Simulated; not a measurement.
# Tb4Sn2S9Cl, PBE: a self-consistent calculation at fixed positions

Program: an electronic-structure code (development build), plane waves with its own PAW datasets. The cell is a crystal's, with a point defect. It was generated, and needn't be a real material.

## Input

Lengths are in Å, energies in eV and positions fractional. Keys for the starting density, mixing and convergence are left out.

```yaml
crystal:
  lattice:
    - [8.038363, 0.032241, 0.023545]
    - [0.046985, 11.683401, -0.007542]
    - [0.011611, -0.002552, 3.870497]
  atoms:
    - { symbol: Tb, position: [0.474642, 0.182026, 0.484642] }
    - { symbol: Tb, position: [0.523338, 0.833307, 0.520176] }
    - { symbol: Tb, position: [0.969751, 0.319599, 0.538842] }
    - { symbol: Tb, position: [0.033919, 0.662373, 0.4948] }
    - { symbol: Sn, position: [0.996465, 0.991045, 0.994004] }
    - { symbol: Sn, position: [0.499014, 0.498388, 0.030377] }
    - { symbol: S, position: [0.855357, 0.085566, 0.493432] }
    - { symbol: S, position: [0.163023, 0.907291, 0.493854] }
    - { symbol: S, position: [0.290853, 0.412817, 0.508367] }
    - { symbol: S, position: [0.654637, 0.595421, 0.450142] }
    - { symbol: S, position: [0.180258, 0.195716, 0.007683] }
    - { symbol: S, position: [0.84262, 0.799161, 0.977602] }
    - { symbol: S, position: [0.70179, 0.307758, 0.996902] }
    - { symbol: S, position: [0.342991, 0.694471, 0.992964] }
    - { symbol: S, position: [0.478105, 0.008195, 0.993622] }
    - { symbol: Cl, position: [0.994815, 0.489322, 0.014733] }
kpoints:
  mp_grid: { grid: [3, 2, 5], shift: [0.5, 0.0, 0.0] }
magnetization:
  spin_polarized: false
scf:
  occupations: { method: fermi_dirac }
  lower_state_search: "off"
hamiltonian:
  pseudopotentials: { kind: paw }
  xc: pbe
basis:
  ecutwfc: 420
```

## Result

- Free energy: -61022.1423 eV per cell, -3813.8839 eV per atom (its zero depends on the PAW datasets)
- Energy extrapolated to zero smearing: -61020.4339 eV per cell
- Valence electrons: 165
- k-points at the start of the run: 16
- Spin: not polarised

Electrons near each atom are the smooth valence density's integral over a sphere (radii in Å: Tb 1.40, Sn 1.40, S 1.32, Cl 1.28). The spheres may overlap, only waves up to 11 Å⁻¹ are summed, and the values aren't ionic charges.

| Atom | Electrons |
|---|---|
| Tb 1 | 16.71 |
| Tb 2 | 16.73 |
| Tb 3 | 16.81 |
| Tb 4 | 16.72 |
| Sn 5 | 12.25 |
| Sn 6 | 12.16 |
| S 7 | 5.36 |
| S 8 | 5.32 |
| S 9 | 5.25 |
| S 10 | 5.35 |
| S 11 | 5.25 |
| S 12 | 5.29 |
| S 13 | 5.29 |
| S 14 | 5.29 |
| S 15 | 5.31 |
| Cl 16 | 6.31 |

Long-wave Fourier components of the smooth valence density, as its integral over the cell times exp(-iG·r), in electrons:

| h k l | d, Å | Re | Im |
|---|---|---|---|
| 0 1 0 | 11.683 | -1.80 | -1.35 |
| 1 0 0 | 8.038 | 3.04 | -1.82 |
| 1 1 0 | 6.647 | -4.96 | -1.24 |
| 1 -1 0 | 6.597 | -6.83 | 1.40 |
| 0 2 0 | 5.842 | -9.33 | 1.45 |
| 1 2 0 | 4.744 | -2.96 | -0.13 |
| 1 -2 0 | 4.707 | 6.97 | -1.53 |
| 2 0 0 | 4.019 | 64.3 | 2.22 |
| 0 3 0 | 3.894 | -0.20 | 7.75 |
| 0 0 1 | 3.870 | -26.3 | 0.87 |
| 2 1 0 | 3.810 | 13.0 | 4.23 |
| 2 -1 0 | 3.791 | -10.9 | 1.45 |
| 0 1 -1 | 3.675 | -1.41 | -1.62 |
| 0 1 1 | 3.673 | -0.19 | 3.14 |

This state isn't known to be the ground state.
